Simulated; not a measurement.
# Au4Sr2O8, PBE: a self-consistent calculation at fixed positions

Program: an electronic-structure code (development build), plane waves with its own PAW datasets. The cell is strained, with displaced atoms. It was generated, and needn't be a real material.

## Input

Lengths are in Å, energies in eV and positions fractional. Keys for the starting density, mixing and convergence are left out.

```yaml
crystal:
  lattice:
    - [0.121912, 6.418095, -0.143164]
    - [6.293537, 0.121912, 0.069886]
    - [3.15024, 3.387762, -5.171438]
  atoms:
    - { symbol: Au, position: [0.531025, 0.454018, 0.006057] }
    - { symbol: Au, position: [0.035873, 0.509748, 0.461125] }
    - { symbol: Au, position: [0.960419, 0.439194, 0.0152] }
    - { symbol: Au, position: [0.99674, 0.972153, 0.506955] }
    - { symbol: Sr, position: [0.391435, 0.092039, 0.765858] }
    - { symbol: Sr, position: [0.649989, 0.863561, 0.234522] }
    - { symbol: O, position: [0.359063, 0.440231, 0.325042] }
    - { symbol: O, position: [0.999123, 0.291801, 0.852463] }
    - { symbol: O, position: [0.797921, 0.182243, 0.338201] }
    - { symbol: O, position: [0.677948, 0.861136, 0.885181] }
    - { symbol: O, position: [0.666991, 0.542154, 0.631391] }
    - { symbol: O, position: [0.002286, 0.640688, 0.211813] }
    - { symbol: O, position: [0.181426, 0.817517, 0.678118] }
    - { symbol: O, position: [0.327278, 0.142399, 0.122636] }
kpoints:
  mp_grid: { grid: [4, 4, 4], shift: [0.0, 0.0, 0.0] }
magnetization:
  spin_polarized: false
scf:
  occupations: { method: fermi_dirac }
  lower_state_search: "off"
hamiltonian:
  pseudopotentials: { kind: paw }
  xc: pbe
basis:
  ecutwfc: 420
```

## Result

- Free energy: -64214.0341 eV per cell, -4586.7167 eV per atom (its zero depends on the PAW datasets)
- Energy extrapolated to zero smearing: -64214.0265 eV per cell
- Valence electrons: 144
- k-points at the start of the run: 36
- Spin: not polarised

Electrons near each atom are the smooth valence density's integral over a sphere (radii in Å: Au 1.40, Sr 1.40, O 0.95). The spheres may overlap, only waves up to 11 Å⁻¹ are summed, and the values aren't ionic charges.

| Atom | Electrons |
|---|---|
| Au 1 | 18.27 |
| Au 2 | 18.77 |
| Au 3 | 18.93 |
| Au 4 | 17.89 |
| Sr 5 | 8.03 |
| Sr 6 | 8.05 |
| O 7 | 5.77 |
| O 8 | 5.88 |
| O 9 | 5.77 |
| O 10 | 5.55 |
| O 11 | 5.60 |
| O 12 | 5.90 |
| O 13 | 5.56 |
| O 14 | 5.62 |

Long-wave Fourier components of the smooth valence density, as the integral over the cell of the density times exp(-iG·r), in electrons:

| h k l | d, Å | Re | Im |
|---|---|---|---|
| 1 0 1 | 5.551 | -24.8 | 4.31 |
| 0 1 0 | 5.419 | -23.1 | -6.85 |
| 1 0 0 | 5.327 | 24.9 | 5.95 |
| 0 1 1 | 5.306 | -22.0 | -4.88 |
| 0 0 1 | 5.130 | 2.96 | -6.85 |
| 1 1 1 | 4.579 | 1.62 | -8.47 |
| 1 -1 0 | 4.404 | -1.61 | -5.28 |
| 1 1 2 | 3.443 | 3.58 | -10.1 |
| 1 -1 1 | 3.424 | 6.68 | 1.38 |
| 1 1 0 | 3.390 | -9.15 | -0.41 |
| 1 -1 -1 | 3.265 | -8.99 | -3.54 |
| 2 0 1 | 3.205 | 10.8 | 4.36 |
| 0 2 1 | 3.144 | -13.0 | 9.86 |
| 1 0 2 | 3.076 | 17.5 | 9.97 |

This state isn't known to be the ground state.
